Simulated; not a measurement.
# HfLi2Br6, HSE06: a self-consistent calculation at fixed positions

Program: an electronic-structure code (development build), plane waves with its own PAW datasets. The cell is a known structure type with other elements put in, at an estimated volume. It was generated, and needn't be a real material.

## Input

Lengths are in Å, energies in eV and positions fractional. Keys for the starting density, mixing and convergence are left out.

```yaml
crystal:
  lattice:
    - [3.19028, 5.525724, 0.0]
    - [-3.19028, 5.525724, 0.0]
    - [0.0, 0.0, 5.957439]
  atoms:
    - { symbol: Hf, position: [0.0, 0.0, 0.0] }
    - { symbol: Li, position: [0.3333, 0.3334, 0.5] }
    - { symbol: Li, position: [0.6667, 0.6666, 0.5] }
    - { symbol: Br, position: [0.0, 0.3278, 0.2554] }
    - { symbol: Br, position: [0.6722, 0.0, 0.2554] }
    - { symbol: Br, position: [0.3278, 0.6722, 0.2554] }
    - { symbol: Br, position: [0.6722, 0.3278, 0.7446] }
    - { symbol: Br, position: [0.3278, 0.0, 0.7446] }
    - { symbol: Br, position: [0.0, 0.6722, 0.7446] }
kpoints:
  mp_grid: { grid: [2, 2, 2], shift: [0, 0, 0] }
magnetization:
  spin_polarized: false
scf:
  occupations: { method: fermi_dirac }
hamiltonian:
  pseudopotentials: { kind: paw }
  xc: hse06
total_charge: 2
basis:
  ecutwfc: 420
```

## Result

The hybrid ran on the mesh above. Its free energy and density were then corrected to a 3×3×3 mesh, by adding the change that a PBE run showed between the two meshes.

- Free energy: -32862.3769 eV per cell, -3651.3752 eV per atom (its zero depends on the PAW datasets)
- Valence electrons: 72
- k-points at the start of the run: 6
- Spin: not polarised

Electrons near each atom are the smooth valence density's integral over a sphere (radii in Å: Hf 1.40, Li 1.40, Br 1.40). The spheres may overlap, only waves up to 11 Å⁻¹ are summed, and the values aren't ionic charges.

| Atom | Electrons |
|---|---|
| Hf 1 | 23.73 |
| Li 2 | 2.72 |
| Li 3 | 2.72 |
| Br 4 | 5.99 |
| Br 5 | 5.99 |
| Br 6 | 5.99 |
| Br 7 | 5.99 |
| Br 8 | 5.99 |
| Br 9 | 5.99 |

Long-wave Fourier components of the smooth valence density, as its integral over the cell times exp(-iG·r), in electrons:

| h k l | d, Å | Re | Im |
|---|---|---|---|
| 0 0 1 | 5.957 | 16.8 | 0.00 |
| 0 1 0 | 5.526 | 20.6 | 0.00 |
| 1 0 0 | 5.526 | 20.6 | 0.00 |
| 1 1 0 | 5.526 | 20.6 | 0.00 |
| 0 1 1 | 4.051 | 22.1 | 0.00 |
| 0 1 -1 | 4.051 | 22.1 | 0.00 |
| 1 0 1 | 4.051 | 22.1 | 0.00 |
| 1 0 -1 | 4.051 | 22.1 | 0.00 |
| 1 1 1 | 4.051 | 22.1 | 0.00 |
| 1 1 -1 | 4.051 | 22.1 | 0.00 |
| 1 2 0 | 3.190 | 12.3 | 0.00 |
| 1 -1 0 | 3.190 | 12.3 | 0.00 |
| 2 1 0 | 3.190 | 12.3 | 0.00 |
| 0 0 2 | 2.979 | 4.15 | 0.00 |

This state isn't known to be the ground state.
